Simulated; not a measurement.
# AuDy2Si4Al6, r2SCAN: a self-consistent calculation at fixed positions

Program: an electronic-structure code (development build), plane waves with its own PAW datasets. The cell is a slab in vacuum. It was generated, and needn't be a real material.

## Input

Lengths are in Å, energies in eV and positions fractional. Keys for the starting density, mixing and convergence are left out.

```yaml
crystal:
  lattice:
    - [4.208399, 0.0, 0.0]
    - [0.139539, -17.275869, 0.0]
    - [0.0, 0.0, 12.29489]
  atoms:
    - { symbol: Au, position: [0.733215, 0.021722, 0.155129] }
    - { symbol: Dy, position: [0.799782, 0.33881, 0.223076] }
    - { symbol: Dy, position: [0.756547, 0.705603, 0.05842] }
    - { symbol: Si, position: [0.204738, 0.467729, 0.262085] }
    - { symbol: Si, position: [0.771516, 0.659238, 0.280962] }
    - { symbol: Si, position: [0.287223, 0.243531, 0.126329] }
    - { symbol: Si, position: [0.286615, 0.835473, 0.104179] }
    - { symbol: Al, position: [0.27465, 0.100582, 0.225322] }
    - { symbol: Al, position: [0.215342, 0.976613, 0.051005] }
    - { symbol: Al, position: [0.80177, 0.155255, 0.085218] }
    - { symbol: Al, position: [0.75221, 0.890201, 0.186353] }
    - { symbol: Al, position: [0.277292, 0.450805, 0.064775] }
    - { symbol: Al, position: [0.25393, 0.598533, 0.199443] }
kpoints:
  mp_grid: { grid: [4, 1, 1], shift: [0.5, 0.0, 0.0] }
magnetization:
  spin_polarized: false
scf:
  occupations: { method: fermi_dirac }
  lower_state_search: standard
hamiltonian:
  pseudopotentials: { kind: paw }
  xc: r2scan
basis:
  ecutwfc: 500
```

## Result

- Free energy: -40180.9527 eV per cell, -3090.8425 eV per atom (its zero depends on the PAW datasets)
- Energy extrapolated to zero smearing: -40180.5284 eV per cell
- Valence electrons: 93
- k-points at the start of the run: 2
- Spin: not polarised

Electrons near each atom are the smooth valence density's integral over a sphere (radii in Å: Au 1.40, Dy 1.40, Si 1.40, Al 1.40). The spheres may overlap, only waves up to 11 Å⁻¹ are summed, and the values aren't ionic charges.

| Atom | Electrons |
|---|---|
| Au 1 | 18.20 |
| Dy 2 | 17.78 |
| Dy 3 | 17.77 |
| Si 4 | 3.16 |
| Si 5 | 2.98 |
| Si 6 | 3.17 |
| Si 7 | 3.25 |
| Al 8 | 1.90 |
| Al 9 | 1.95 |
| Al 10 | 1.97 |
| Al 11 | 2.18 |
| Al 12 | 1.73 |
| Al 13 | 2.08 |

Long-wave Fourier components of the smooth valence density, as its integral over the cell times exp(-iG·r), in electrons:

| h k l | d, Å | Re | Im |
|---|---|---|---|
| 0 1 0 | 17.276 | 2.85 | 0.60 |
| 0 0 1 | 12.295 | 45.8 | -64.6 |
| 0 1 1 | 10.017 | -1.78 | 9.38 |
| 0 1 -1 | 10.017 | 17.1 | 12.1 |
| 0 2 0 | 8.638 | -4.45 | 0.74 |
| 0 2 1 | 7.068 | -0.25 | -7.77 |
| 0 2 -1 | 7.068 | -12.2 | -4.46 |
| 0 0 2 | 6.147 | -15.9 | -45.5 |
| 0 1 2 | 5.792 | 5.63 | 11.2 |
| 0 1 -2 | 5.792 | 0.81 | 37.2 |
| 0 3 0 | 5.759 | 39.6 | -17.5 |
| 0 3 1 | 5.215 | 9.15 | -41.9 |
| 0 3 -1 | 5.215 | 28.0 | 17.8 |
| 0 2 2 | 5.008 | -12.9 | -15.5 |

This state isn't known to be the ground state.
